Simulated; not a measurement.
# Ba7Br8F8, PBE: a self-consistent calculation at fixed positions

Program: an electronic-structure code (development build), plane waves with its own PAW datasets. The cell is a crystal's, with a point defect. It was generated, and needn't be a real material.

## Input

Lengths are in Å, energies in eV and positions fractional. Keys for the starting density, mixing and convergence are left out.

```yaml
crystal:
  lattice:
    - [8.930595, 4.424702, -0.056465]
    - [-0.080047, 9.009499, -0.02823]
    - [-0.034952, -0.023298, 7.448287]
  atoms:
    - { symbol: Ba, position: [0.133539, 0.059124, 0.19374] }
    - { symbol: Ba, position: [0.126057, 0.550778, 0.196912] }
    - { symbol: Ba, position: [0.629591, 0.317263, 0.173672] }
    - { symbol: Ba, position: [0.619598, 0.824396, 0.181509] }
    - { symbol: Ba, position: [0.376349, 0.188661, 0.819918] }
    - { symbol: Ba, position: [0.384223, 0.687945, 0.780118] }
    - { symbol: Ba, position: [0.886036, 0.917897, 0.815206] }
    - { symbol: Br, position: [0.121535, 0.059126, 0.604561] }
    - { symbol: Br, position: [0.128477, 0.571184, 0.628729] }
    - { symbol: Br, position: [0.626482, 0.328948, 0.640659] }
    - { symbol: Br, position: [0.632446, 0.821803, 0.637599] }
    - { symbol: Br, position: [0.395859, 0.187326, 0.371414] }
    - { symbol: Br, position: [0.393997, 0.676182, 0.346859] }
    - { symbol: Br, position: [0.877053, 0.451131, 0.322511] }
    - { symbol: Br, position: [0.864202, 0.938865, 0.355272] }
    - { symbol: F, position: [0.379894, 0.426112, 0.995078] }
    - { symbol: F, position: [0.383413, 0.913714, 0.98951] }
    - { symbol: F, position: [0.869712, 0.198433, 0.031531] }
    - { symbol: F, position: [0.859143, 0.712127, 0.985928] }
    - { symbol: F, position: [0.122475, 0.305684, 0.97168] }
    - { symbol: F, position: [0.130761, 0.801039, 0.983999] }
    - { symbol: F, position: [0.604935, 0.098622, 0.9902] }
    - { symbol: F, position: [0.629109, 0.554701, 0.003812] }
kpoints:
  mp_grid: { grid: [2, 3, 3], shift: [0.0, 0.5, 0.0] }
magnetization:
  spin_polarized: false
scf:
  occupations: { method: methfessel_paxton, width: 0.0202 }
  lower_state_search: "off"
hamiltonian:
  pseudopotentials: { kind: paw }
  xc: pbe
basis:
  ecutwfc: 420
```

## Result

- Free energy: -70420.3401 eV per cell, -3061.7539 eV per atom (its zero depends on the PAW datasets)
- Energy extrapolated to zero smearing: -70420.3398 eV per cell
- Valence electrons: 182
- k-points at the start of the run: 10
- Spin: not polarised

Electrons near each atom are the smooth valence density's integral over a sphere (radii in Å: Ba 1.40, Br 1.40, F 0.96). The spheres may overlap, only waves up to 11 Å⁻¹ are summed, and the values aren't ionic charges.

| Atom | Electrons |
|---|---|
| Ba 1 | 7.34 |
| Ba 2 | 7.32 |
| Ba 3 | 7.42 |
| Ba 4 | 7.36 |
| Ba 5 | 7.39 |
| Ba 6 | 7.34 |
| Ba 7 | 7.38 |
| Br 8 | 6.04 |
| Br 9 | 6.05 |
| Br 10 | 5.98 |
| Br 11 | 6.03 |
| Br 12 | 6.07 |
| Br 13 | 6.10 |
| Br 14 | 5.98 |
| Br 15 | 6.06 |
| F 16 | 6.70 |
| F 17 | 6.71 |
| F 18 | 6.67 |
| F 19 | 6.69 |
| F 20 | 6.66 |
| F 21 | 6.69 |
| F 22 | 6.72 |
| F 23 | 6.66 |

Long-wave Fourier components of the smooth valence density, as the integral over the cell of the density times exp(-iG·r), in electrons:

| h k l | d, Å | Re | Im |
|---|---|---|---|
| 1 0 0 | 8.969 | -9.05 | -4.23 |
| 0 1 0 | 8.108 | 5.83 | 3.29 |
| 1 1 0 | 7.993 | 3.22 | 8.11 |
| 0 0 1 | 7.448 | 43.8 | -7.03 |
| 1 0 -1 | 5.757 | -10.0 | 5.97 |
| 1 0 1 | 5.703 | 3.59 | -4.04 |
| 0 1 -1 | 5.489 | 5.77 | -7.02 |
| 0 1 1 | 5.481 | -4.29 | 3.83 |
| 1 1 -1 | 5.476 | 8.08 | 0.81 |
| 1 1 1 | 5.422 | -6.78 | 2.98 |
| 1 -1 0 | 5.023 | 6.08 | 0.16 |
| 2 1 0 | 4.941 | -3.62 | 4.91 |
| 1 2 0 | 4.504 | -1.44 | -5.65 |
| 2 0 0 | 4.485 | 2.66 | -6.06 |

This state isn't known to be the ground state.
